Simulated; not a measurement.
# Sc4Pt6Si4, a composed functional: a self-consistent calculation at fixed positions

Program: an electronic-structure code (development build), plane waves with its own PAW datasets. The cell is a known structure type with other elements put in, at an estimated volume, with no exact symmetry. It was generated, and needn't be a real material.

## Input

Lengths are in Å, energies in eV and positions fractional. Keys for the starting density, mixing and convergence are left out.

```yaml
crystal:
  lattice:
    - [6.43891608, 0.07768003, -0.10459223]
    - [0.10620702, 8.79644968, 0.10941536]
    - [-0.06643111, 0.05082853, 4.14173789]
  atoms:
    - { symbol: Sc, position: [0.394675, 0.168866, 0.999456] }
    - { symbol: Sc, position: [0.608625, 0.826595, 0.999494] }
    - { symbol: Sc, position: [0.893981, 0.329577, 0.002266] }
    - { symbol: Sc, position: [0.103631, 0.673177, 0.996601] }
    - { symbol: Pt, position: [0.192721, 0.41253, 0.496643] }
    - { symbol: Pt, position: [0.812827, 0.580238, 0.498922] }
    - { symbol: Pt, position: [0.688429, 0.088837, 0.492182] }
    - { symbol: Pt, position: [0.305937, 0.913682, 0.499719] }
    - { symbol: Pt, position: [0.0065, 0.998381, 0.998051] }
    - { symbol: Pt, position: [0.504917, 0.5036, 0.007649] }
    - { symbol: Si, position: [0.079506, 0.148347, 0.503501] }
    - { symbol: Si, position: [0.921553, 0.84981, 0.486744] }
    - { symbol: Si, position: [0.573241, 0.351797, 0.485704] }
    - { symbol: Si, position: [0.419066, 0.652764, 0.499621] }
kpoints:
  mp_grid: { grid: [3, 2, 4], shift: [0.0, 0.0, 0.5] }
magnetization:
  spin_polarized: false
scf:
  occupations: { method: fermi_dirac }
  lower_state_search: "off"
hamiltonian:
  pseudopotentials: { kind: paw }
  xc: { exchange: { pbe: 0.25, rpbe: 0.75 }, correlation: lyp }
basis:
  ecutwfc: 420
```

## Result

- Free energy: -86244.6420 eV per cell, -6160.3316 eV per atom (its zero depends on the PAW datasets)
- Energy extrapolated to zero smearing: -86244.5732 eV per cell
- Valence electrons: 168
- k-points at the start of the run: 12
- Spin: not polarised

Electrons near each atom are the smooth valence density's integral over a sphere (radii in Å: Sc 1.40, Pt 1.40, Si 1.40). The spheres may overlap, only waves up to 11 Å⁻¹ are summed, and the values aren't ionic charges.

| Atom | Electrons |
|---|---|
| Sc 1 | 9.54 |
| Sc 2 | 9.53 |
| Sc 3 | 9.54 |
| Sc 4 | 9.55 |
| Pt 5 | 17.12 |
| Pt 6 | 17.10 |
| Pt 7 | 17.12 |
| Pt 8 | 17.16 |
| Pt 9 | 17.21 |
| Pt 10 | 17.23 |
| Si 11 | 3.81 |
| Si 12 | 3.78 |
| Si 13 | 3.88 |
| Si 14 | 3.80 |

Long-wave Fourier components of the smooth valence density, as its integral over the cell times exp(-iG·r), in electrons:

| h k l | d, Å | Re | Im |
|---|---|---|---|
| 0 1 0 | 8.792 | -0.28 | -0.04 |
| 1 0 0 | 6.435 | 0.36 | -0.45 |
| 1 1 0 | 5.255 | 3.91 | -1.36 |
| 1 -1 0 | 5.133 | 2.98 | -2.04 |
| 0 2 0 | 4.396 | 34.0 | 0.00 |
| 0 0 1 | 4.139 | -3.93 | -1.79 |
| 0 1 1 | 3.782 | -0.27 | 1.80 |
| 0 1 -1 | 3.709 | 0.98 | 0.66 |
| 1 2 0 | 3.672 | 24.0 | 1.55 |
| 1 -2 0 | 3.589 | -22.9 | -1.18 |
| 1 0 -1 | 3.534 | -0.75 | -0.43 |
| 1 0 1 | 3.430 | 0.66 | 1.38 |
| 1 -1 -1 | 3.288 | 25.6 | -0.20 |
| 1 1 -1 | 3.270 | 24.2 | -0.57 |

This state isn't known to be the ground state.
